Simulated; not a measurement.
# S2F2La2, PBE: a self-consistent calculation at fixed positions

Program: an electronic-structure code (development build), plane waves with its own PAW datasets. The cell is a known structure type with other elements put in, then strained and with its atoms displaced. It was generated, and needn't be a real material.

## Input

Lengths are in Å, energies in eV and positions fractional. Keys for the starting density, mixing and convergence are left out.

```yaml
crystal:
  lattice:
    - [3.935762, -0.165286, -0.013596]
    - [-0.165286, 3.950352, 0.018478]
    - [-0.024403, 0.033165, 7.058063]
  atoms:
    - { symbol: S, position: [0.252951, 0.257095, 0.640065] }
    - { symbol: S, position: [0.758717, 0.759054, 0.348076] }
    - { symbol: F, position: [0.753751, 0.251531, 0.998238] }
    - { symbol: F, position: [0.270442, 0.754616, 0.004306] }
    - { symbol: La, position: [0.26999, 0.262754, 0.216668] }
    - { symbol: La, position: [0.755705, 0.772417, 0.756856] }
kpoints:
  mp_grid: { grid: [5, 5, 3], shift: [0.5, 0.0, 0.0] }
magnetization:
  spin_polarized: false
scf:
  occupations: { method: fermi_dirac }
  lower_state_search: "off"
hamiltonian:
  pseudopotentials: { kind: paw }
  xc: pbe
basis:
  ecutwfc: 420
```

## Result

- Free energy: -15933.7525 eV per cell, -2655.6254 eV per atom (its zero depends on the PAW datasets)
- Energy extrapolated to zero smearing: -15933.7524 eV per cell
- Valence electrons: 48
- k-points at the start of the run: 38
- Spin: not polarised

Electrons near each atom are the smooth valence density's integral over a sphere (radii in Å: S 1.32, F 0.96, La 1.40). The spheres may overlap, only waves up to 11 Å⁻¹ are summed, and the values aren't ionic charges.

| Atom | Electrons |
|---|---|
| S 1 | 5.46 |
| S 2 | 5.46 |
| F 3 | 6.73 |
| F 4 | 6.73 |
| La 5 | 8.19 |
| La 6 | 8.18 |

Long-wave Fourier components of the smooth valence density, as its integral over the cell times exp(-iG·r), in electrons:

| h k l | d, Å | Re | Im |
|---|---|---|---|
| 0 0 1 | 7.058 | 9.18 | -0.19 |
| 0 1 0 | 3.940 | 0.53 | -0.04 |
| 1 0 0 | 3.925 | -1.03 | 0.09 |
| 0 0 2 | 3.529 | 0.17 | -1.96 |
| 0 1 1 | 3.453 | -4.15 | 0.18 |
| 1 0 -1 | 3.440 | 3.83 | -1.18 |
| 0 1 -1 | 3.427 | 4.18 | -1.43 |
| 1 0 1 | 3.421 | -5.40 | 0.04 |
| 1 -1 0 | 2.905 | 1.99 | 0.91 |
| 1 -1 -1 | 2.697 | -11.6 | 0.50 |
| 1 -1 1 | 2.676 | -12.6 | 0.58 |
| 1 1 0 | 2.671 | -0.41 | 0.61 |
| 0 1 2 | 2.640 | -5.31 | -0.20 |
| 1 0 -2 | 2.633 | 5.59 | -0.85 |

This state isn't known to be the ground state.
